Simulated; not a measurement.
# Sb2Co2F4O4, PBE +U: a self-consistent calculation at fixed positions

Program: an electronic-structure code (development build), plane waves with its own PAW datasets. The cell is a known structure type with other elements put in, then strained and with its atoms displaced. It was generated, and needn't be a real material.

## Input

Lengths are in Å, energies in eV and positions fractional. Keys for the starting density, mixing and convergence are left out.

```yaml
crystal:
  lattice:
    - [-0.130101, 4.957266, -0.013102]
    - [5.886605, -2.634855, 0.074803]
    - [1.229877, -0.020544, -5.434938]
  atoms:
    - { symbol: Sb, position: [0.201469, 0.015071, 0.729345] }
    - { symbol: Sb, position: [0.824361, 0.988117, 0.256788] }
    - { symbol: Co, position: [0.454408, 0.47806, 0.95941], spin: 3.0 }
    - { symbol: Co, position: [0.00762, 0.509053, 0.479825], spin: 3.0 }
    - { symbol: F, position: [0.746479, 0.387176, 0.806008] }
    - { symbol: F, position: [0.371297, 0.549554, 0.718298] }
    - { symbol: F, position: [0.217123, 0.617148, 0.143944] }
    - { symbol: F, position: [0.681191, 0.377177, 0.298969] }
    - { symbol: O, position: [0.181892, 0.183574, 0.083625] }
    - { symbol: O, position: [0.998618, 0.791128, 0.442477] }
    - { symbol: O, position: [0.802613, 0.804037, 0.913263] }
    - { symbol: O, position: [0.938646, 0.150201, 0.498831] }
kpoints:
  mp_grid: { grid: [4, 3, 4], shift: [0.0, 0.5, 0.5] }
magnetization:
  spin_polarized: true
scf:
  occupations: { method: gaussian, width: 0.0178 }
hamiltonian:
  pseudopotentials: { kind: paw }
  xc: pbe
  hubbard:
    projectors: all-electron-ortho-atomic
    sites: [{ species: Co, l: d, u_eff: 1.37 }]
basis:
  ecutwfc: 420
```

## Result

- Free energy: -28714.3604 eV per cell, -2392.8634 eV per atom (its zero depends on the PAW datasets)
- Energy extrapolated to zero smearing: -28714.3604 eV per cell
- Valence electrons: 116
- k-points at the start of the run: 24
- Spin: collinear
- Total spin moment of the cell: about 0.0 μB

Electrons near each atom are the smooth valence density's integral over a sphere (radii in Å: Sb 1.40, Co 1.39, F 0.96, O 0.95). The spheres may overlap, only waves up to 11 Å⁻¹ are summed, and the values aren't ionic charges. The spin moments are the program's own, from other spheres that don't overlap.

| Atom | Electrons | Spin moment, μB |
|---|---|---|
| Sb 1 | 13.00 | 0.00 |
| Sb 2 | 14.03 | -0.02 |
| Co 3 | 18.88 | 2.36 |
| Co 4 | 16.92 | -2.58 |
| F 5 | 6.70 | 0.02 |
| F 6 | 7.10 | 0.21 |
| F 7 | 6.69 | 0.00 |
| F 8 | 6.70 | -0.10 |
| O 9 | 5.86 | 0.11 |
| O 10 | 5.75 | -0.20 |
| O 11 | 5.66 | 0.01 |
| O 12 | 5.83 | -0.07 |

Long-wave Fourier components of the smooth valence density, as its integral over the cell times exp(-iG·r), in electrons:

| h k l | d, Å | Re | Im |
|---|---|---|---|
| 0 1 0 | 5.687 | -17.5 | -2.86 |
| 0 0 1 | 5.449 | -0.54 | 0.91 |
| 1 -1 0 | 4.631 | 14.9 | -0.14 |
| 1 0 0 | 4.455 | 17.3 | -1.63 |
| 0 1 1 | 4.424 | -4.04 | -5.62 |
| 1 -1 -1 | 3.679 | 15.1 | -4.15 |
| 1 0 1 | 3.604 | -16.3 | -17.4 |
| 0 1 -1 | 3.578 | -4.40 | 3.79 |
| 1 -1 1 | 3.395 | 38.0 | 11.6 |
| 1 0 -1 | 3.312 | -41.6 | 4.56 |
| 1 -2 0 | 3.090 | 21.2 | -0.12 |
| 1 1 0 | 2.937 | 18.3 | 8.51 |
| 1 -2 -1 | 2.905 | -36.6 | 8.25 |
| 0 2 0 | 2.844 | 34.5 | 1.30 |

This state isn't known to be the ground state.
